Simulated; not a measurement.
# SnTiPt, PBE: a self-consistent calculation at fixed positions

Program: an electronic-structure code (development build), plane waves with its own PAW datasets. The cell matches entry 1522660 of the Crystallography Open Database, at 1.005 times its volume per atom.

## Input

Lengths are in Å, energies in eV and positions fractional. Keys for the starting density, mixing and convergence are left out.

```yaml
crystal:
  lattice:
    - [0.0, 3.085077, 3.085077]
    - [3.085077, 0.0, 3.085077]
    - [3.085077, 3.085077, 0.0]
  atoms:
    - { symbol: Sn, position: [0.5, 0.5, 0.5] }
    - { symbol: Ti, position: [0.0, 0.0, 0.0] }
    - { symbol: Pt, position: [0.25, 0.25, 0.25] }
kpoints:
  mp_grid: { grid: [5, 5, 5], shift: [0.0, 0.0, 0.0] }
magnetization:
  spin_polarized: false
scf:
  occupations: { method: fermi_dirac }
  lower_state_search: "off"
hamiltonian:
  pseudopotentials: { kind: paw }
  xc: pbe
basis:
  ecutwfc: 420
```

## Result

- Free energy: -21049.3355 eV per cell, -7016.4452 eV per atom (its zero depends on the PAW datasets)
- Energy extrapolated to zero smearing: -21049.3342 eV per cell
- Valence electrons: 44
- k-points at the start of the run: 10
- Spin: not polarised

Electrons near each atom are the smooth valence density's integral over a sphere (radii in Å: Sn 1.40, Ti 1.40, Pt 1.40). The spheres may overlap, only waves up to 11 Å⁻¹ are summed, and the values aren't ionic charges.

| Atom | Electrons |
|---|---|
| Sn 1 | 12.51 |
| Ti 2 | 10.86 |
| Pt 3 | 17.30 |

Long-wave Fourier components of the smooth valence density, as the integral over the cell of the density times exp(-iG·r), in electrons:

| h k l | d, Å | Re | Im |
|---|---|---|---|
| 0 1 0 | 3.562 | -1.12 | -12.5 |
| 1 0 0 | 3.562 | -1.12 | -12.5 |
| 1 1 1 | 3.562 | -1.12 | 12.5 |
| 0 0 1 | 3.562 | -1.12 | -12.5 |
| 0 1 1 | 3.085 | 4.62 | 0.00 |
| 1 0 1 | 3.085 | 4.62 | 0.00 |
| 1 1 0 | 3.085 | 4.62 | 0.00 |
| 0 1 -1 | 2.182 | 18.4 | 0.00 |
| 1 0 -1 | 2.182 | 18.4 | 0.00 |
| 1 1 2 | 2.182 | 18.4 | 0.00 |
| 1 2 1 | 2.182 | 18.4 | 0.00 |
| 1 -1 0 | 2.182 | 18.4 | 0.00 |
| 2 1 1 | 2.182 | 18.4 | 0.00 |
| 0 1 2 | 1.860 | -0.34 | 5.41 |

This state isn't known to be the ground state.
